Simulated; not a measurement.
# Mg4Sb4Eu2Ni, PBEsol: a self-consistent calculation at fixed positions

Program: an electronic-structure code (development build), plane waves with its own PAW datasets. The cell is a crystal's, with a point defect. It was generated, and needn't be a real material.

## Input

Lengths are in Å, energies in eV and positions fractional. Keys for the starting density, mixing and convergence are left out.

```yaml
crystal:
  lattice:
    - [6.957894, 4.041384, -0.013922]
    - [-2.313768, 4.031806, -0.011112]
    - [4.633519, -0.017654, 7.757746]
  atoms:
    - { symbol: Mg, position: [0.356164, 0.303356, 0.62919] }
    - { symbol: Mg, position: [0.846831, 0.811308, 0.634454] }
    - { symbol: Mg, position: [0.15109, 0.185636, 0.37032] }
    - { symbol: Mg, position: [0.64411, 0.676145, 0.365594] }
    - { symbol: Sb, position: [0.464952, 0.87529, 0.741211] }
    - { symbol: Sb, position: [0.960435, 0.375659, 0.744459] }
    - { symbol: Sb, position: [0.041479, 0.629528, 0.247476] }
    - { symbol: Sb, position: [0.54283, 0.121907, 0.249715] }
    - { symbol: Eu, position: [0.008505, 0.002479, 0.991073] }
    - { symbol: Eu, position: [0.497937, 0.500558, 0.002555] }
    - { symbol: Ni, position: [0.209536, 0.702901, 0.552898] }
kpoints:
  mp_grid: { grid: [3, 4, 3], shift: [0.0, 0.0, 0.5] }
magnetization:
  spin_polarized: false
scf:
  occupations: { method: fermi_dirac }
  lower_state_search: "off"
hamiltonian:
  pseudopotentials: { kind: paw }
  xc: pbesol
basis:
  ecutwfc: 420
```

## Result

- Free energy: -56406.9976 eV per cell, -5127.9089 eV per atom (its zero depends on the PAW datasets)
- Energy extrapolated to zero smearing: -56406.0527 eV per cell
- Valence electrons: 152
- k-points at the start of the run: 19
- Spin: not polarised

Electrons near each atom are the smooth valence density's integral over a sphere (radii in Å: Mg 1.40, Sb 1.40, Eu 1.40, Ni 1.38). The spheres may overlap, only waves up to 11 Å⁻¹ are summed, and the values aren't ionic charges.

| Atom | Electrons |
|---|---|
| Mg 1 | 9.01 |
| Mg 2 | 8.97 |
| Mg 3 | 8.94 |
| Mg 4 | 8.93 |
| Sb 5 | 13.28 |
| Sb 6 | 13.24 |
| Sb 7 | 13.24 |
| Sb 8 | 13.25 |
| Eu 9 | 14.69 |
| Eu 10 | 14.69 |
| Ni 11 | 17.36 |

Long-wave Fourier components of the smooth valence density, as its integral over the cell times exp(-iG·r), in electrons:

| h k l | d, Å | Re | Im |
|---|---|---|---|
| 0 0 1 | 7.759 | -11.8 | 6.17 |
| 1 0 0 | 7.153 | 3.47 | -17.0 |
| 1 0 1 | 7.133 | 1.62 | 17.4 |
| 0 1 -1 | 4.459 | 8.72 | -13.6 |
| 0 1 0 | 4.447 | -4.30 | 15.0 |
| 1 0 -1 | 4.358 | -7.30 | 11.6 |
| 1 0 2 | 4.344 | -5.88 | -14.3 |
| 1 1 0 | 4.034 | -1.62 | 7.18 |
| 2 0 1 | 4.023 | 0.94 | 2.14 |
| 1 -1 1 | 4.016 | 1.20 | -5.21 |
| 0 0 2 | 3.880 | -10.4 | -10.7 |
| 1 1 -1 | 3.588 | 7.72 | -9.81 |
| 2 0 0 | 3.577 | 36.3 | -9.25 |
| 1 1 1 | 3.571 | 34.2 | -3.54 |

This state isn't known to be the ground state.
